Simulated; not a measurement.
# P2Sr2Ag2, B3LYP: a self-consistent calculation at fixed positions

Program: an electronic-structure code (development build), plane waves with its own PAW datasets. The cell is strained, with displaced atoms. It was generated, and needn't be a real material.

## Input

Lengths are in Å, energies in eV and positions fractional. Keys for the starting density, mixing and convergence are left out.

```yaml
crystal:
  lattice:
    - [4.527311, -0.05637, -0.037762]
    - [-2.312473, 3.966169, 0.038601]
    - [-0.070488, 0.042505, 8.428524]
  atoms:
    - { symbol: P, position: [0.367771, 0.654434, 0.258477] }
    - { symbol: P, position: [0.66748, 0.348236, 0.736868] }
    - { symbol: Sr, position: [0.971852, 0.024171, 0.997811] }
    - { symbol: Sr, position: [0.949086, 0.955029, 0.50942] }
    - { symbol: Ag, position: [0.333305, 0.690043, 0.753401] }
    - { symbol: Ag, position: [0.629178, 0.292838, 0.246096] }
kpoints:
  mp_grid: { grid: [3, 3, 1], shift: [0, 0, 0] }
magnetization:
  spin_polarized: false
scf:
  occupations: { method: fermi_dirac }
hamiltonian:
  pseudopotentials: { kind: paw }
  xc: b3lyp
basis:
  ecutwfc: 420
```

## Result

The hybrid ran on the mesh above. Its free energy and density were then corrected to a 5×5×2 mesh, by adding the change that a BLYP run showed between the two meshes.

- Free energy: -23844.5169 eV per cell, -3974.0862 eV per atom (its zero depends on the PAW datasets)
- Valence electrons: 68
- k-points at the start of the run: 5
- Spin: not polarised

Electrons near each atom are the smooth valence density's integral over a sphere (radii in Å: P 1.39, Sr 1.40, Ag 1.40). The spheres may overlap, only waves up to 11 Å⁻¹ are summed, and the values aren't ionic charges.

| Atom | Electrons |
|---|---|
| P 1 | 4.50 |
| P 2 | 4.48 |
| Sr 3 | 7.98 |
| Sr 4 | 8.01 |
| Ag 5 | 18.16 |
| Ag 6 | 18.16 |

Long-wave Fourier components of the smooth valence density, as the integral over the cell of the density times exp(-iG·r), in electrons:

| h k l | d, Å | Re | Im |
|---|---|---|---|
| 0 0 1 | 8.427 | 0.21 | 0.59 |
| 0 0 2 | 4.214 | -24.1 | -0.87 |
| 1 -1 0 | 3.966 | -7.08 | 1.33 |
| 0 1 0 | 3.937 | -1.06 | 0.30 |
| 1 0 0 | 3.883 | -9.40 | 1.27 |
| 1 -1 -1 | 3.616 | 17.9 | 3.20 |
| 0 1 1 | 3.580 | -22.5 | -3.47 |
| 1 -1 1 | 3.562 | -18.9 | 0.00 |
| 0 1 -1 | 3.554 | 22.7 | -1.29 |
| 1 0 -1 | 3.539 | -18.2 | -4.34 |
| 1 0 1 | 3.514 | 18.1 | 2.60 |
| 1 -1 -2 | 2.917 | 25.3 | 2.73 |
| 0 1 2 | 2.891 | 16.9 | 0.59 |
| 1 0 -2 | 2.869 | 23.4 | 3.85 |

This state isn't known to be the ground state.
